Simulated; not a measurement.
# Gd2N2Sb, a composed functional: a self-consistent calculation at fixed positions

Program: an electronic-structure code (development build), plane waves with its own PAW datasets. The cell is a known structure type with other elements put in, at an estimated volume. It was generated, and needn't be a real material.

## Input

Lengths are in Å, energies in eV and positions fractional. Keys for the starting density, mixing and convergence are left out.

```yaml
crystal:
  lattice:
    - [0.0, 4.03962016, 0.0]
    - [4.03962016, 0.0, 0.0]
    - [2.01981008, 2.01981008, -6.39235487]
  atoms:
    - { symbol: Gd, position: [0.344, 0.344, 0.312], spin: 7.0 }
    - { symbol: Gd, position: [0.656, 0.656, 0.688], spin: 7.0 }
    - { symbol: "N", position: [0.75, 0.25, 0.5], spin: 0.0 }
    - { symbol: "N", position: [0.25, 0.75, 0.5], spin: 0.0 }
    - { symbol: Sb, position: [0.0, 0.0, 0.0], spin: 0.0 }
kpoints:
  mp_grid: { grid: [3, 3, 2], shift: [0, 0, 0] }
magnetization:
  spin_polarized: true
scf:
  occupations: { method: fermi_dirac, width: 0.1449 }
hamiltonian:
  pseudopotentials: { kind: paw }
  xc: { preset: r2scan0, exx: 0.262 }
basis:
  ecutwfc: 500
```

## Result

The hybrid ran on the mesh above. Its free energy and density were then corrected to a 5×5×3 mesh, by adding the change that an r2SCAN run showed between the two meshes.

- Free energy: -25959.9787 eV per cell, -5191.9957 eV per atom (its zero depends on the PAW datasets)
- Valence electrons: 61
- k-points at the start of the run: 8
- Spin: collinear
- Total spin moment of the cell: about 12.1 μB

Electrons near each atom are the smooth valence density's integral over a sphere (radii in Å: Gd 1.40, N 1.02, Sb 1.40). The spheres may overlap, only waves up to 11 Å⁻¹ are summed, and the values aren't ionic charges. The spin moments are the program's own, from other spheres that don't overlap.

| Atom | Electrons | Spin moment, μB |
|---|---|---|
| Gd 1 | 15.77 | 6.94 |
| Gd 2 | 15.77 | 6.94 |
| N 3 | 4.76 | -0.82 |
| N 4 | 4.76 | -0.82 |
| Sb 5 | 13.02 | -0.25 |

Long-wave Fourier components of the smooth valence density, as its integral over the cell times exp(-iG·r), in electrons:

| h k l | d, Å | Re | Im |
|---|---|---|---|
| 0 0 1 | 6.392 | -8.21 | 0.00 |
| 0 1 0 | 3.852 | -3.20 | 0.00 |
| 0 1 1 | 3.852 | -3.20 | 0.00 |
| 1 0 0 | 3.852 | -3.20 | 0.00 |
| 1 0 1 | 3.852 | -3.20 | 0.00 |
| 0 0 2 | 3.196 | 1.03 | 0.00 |
| 0 1 2 | 2.932 | 28.7 | 0.00 |
| 0 1 -1 | 2.932 | 28.7 | 0.00 |
| 1 0 2 | 2.932 | 28.7 | 0.00 |
| 1 0 -1 | 2.932 | 28.7 | 0.00 |
| 1 1 1 | 2.856 | 21.6 | 0.00 |
| 1 -1 0 | 2.856 | 21.6 | 0.00 |
| 1 1 0 | 2.608 | 6.93 | 0.00 |
| 1 1 2 | 2.608 | 6.91 | 0.00 |

This state isn't known to be the ground state.
